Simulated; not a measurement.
# Fe2As2, PBE +U: a self-consistent calculation at fixed positions

Program: an electronic-structure code (development build), plane waves with its own PAW datasets. The cell is a known structure type with other elements put in, at an estimated volume. It was generated, and needn't be a real material.

## Input

Lengths are in Å, energies in eV and positions fractional. Keys for the starting density, mixing and convergence are left out.

```yaml
crystal:
  lattice:
    - [2.78854836, 2.78854836, 0.0]
    - [-2.78854836, 2.78854836, 0.0]
    - [0.0, 0.0, 5.57709672]
  atoms:
    - { symbol: Fe, position: [0.0, 0.0, 0.0], spin: 5.0 }
    - { symbol: Fe, position: [0.5, 0.5, 0.5], spin: 5.0 }
    - { symbol: As, position: [0.5, 0.0, 0.25] }
    - { symbol: As, position: [0.0, 0.5, 0.75] }
kpoints:
  mp_grid: { grid: [5, 5, 3], shift: [0.0, 0.0, 0.5] }
magnetization:
  spin_polarized: true
scf:
  occupations: { method: fermi_dirac, width: 0.0579 }
hamiltonian:
  pseudopotentials: { kind: paw }
  xc: pbe
  hubbard:
    projectors: all-electron-ortho-atomic
    sites: [{ species: Fe, l: d, u_eff: 4.37 }]
basis:
  ecutwfc: 420
```

## Result

- Free energy: -18667.4600 eV per cell, -4666.8650 eV per atom (its zero depends on the PAW datasets)
- Energy extrapolated to zero smearing: -18667.4526 eV per cell
- Valence electrons: 62
- k-points at the start of the run: 38 (the crystal's symmetry wasn't imposed)
- Spin: collinear
- Total spin moment of the cell: about 6.0 μB

Electrons near each atom are the smooth valence density's integral over a sphere (radii in Å: Fe 1.40, As 1.40). The spheres may overlap, only waves up to 11 Å⁻¹ are summed, and the values aren't ionic charges. The spin moments are the program's own, from other spheres that don't overlap.

| Atom | Electrons | Spin moment, μB |
|---|---|---|
| Fe 1 | 15.39 | 3.17 |
| Fe 2 | 15.39 | 3.17 |
| As 3 | 14.23 | -0.25 |
| As 4 | 14.23 | -0.25 |

Long-wave Fourier components of the smooth valence density, as the integral over the cell of the density times exp(-iG·r), in electrons:

| h k l | d, Å | Re | Im |
|---|---|---|---|
| 1 0 1 | 3.220 | 23.5 | 21.1 |
| 1 0 -1 | 3.220 | 23.5 | -21.1 |
| 0 1 1 | 3.220 | 23.5 | -21.1 |
| 0 1 -1 | 3.220 | 23.5 | 21.1 |
| 1 -1 0 | 2.788 | 2.65 | 0.00 |
| 0 0 2 | 2.788 | 2.53 | 0.00 |
| 1 1 0 | 2.788 | 2.65 | 0.00 |
| 1 -1 1 | 2.494 | -0.14 | 0.00 |
| 1 -1 -1 | 2.494 | -0.14 | 0.00 |
| 1 1 1 | 2.494 | 0.14 | 0.00 |
| 1 1 -1 | 2.494 | 0.14 | 0.00 |
| 0 2 0 | 1.972 | 30.7 | 0.00 |
| 1 1 2 | 1.972 | 30.6 | 0.00 |
| 1 1 -2 | 1.972 | 30.6 | 0.00 |

This state isn't known to be the ground state.
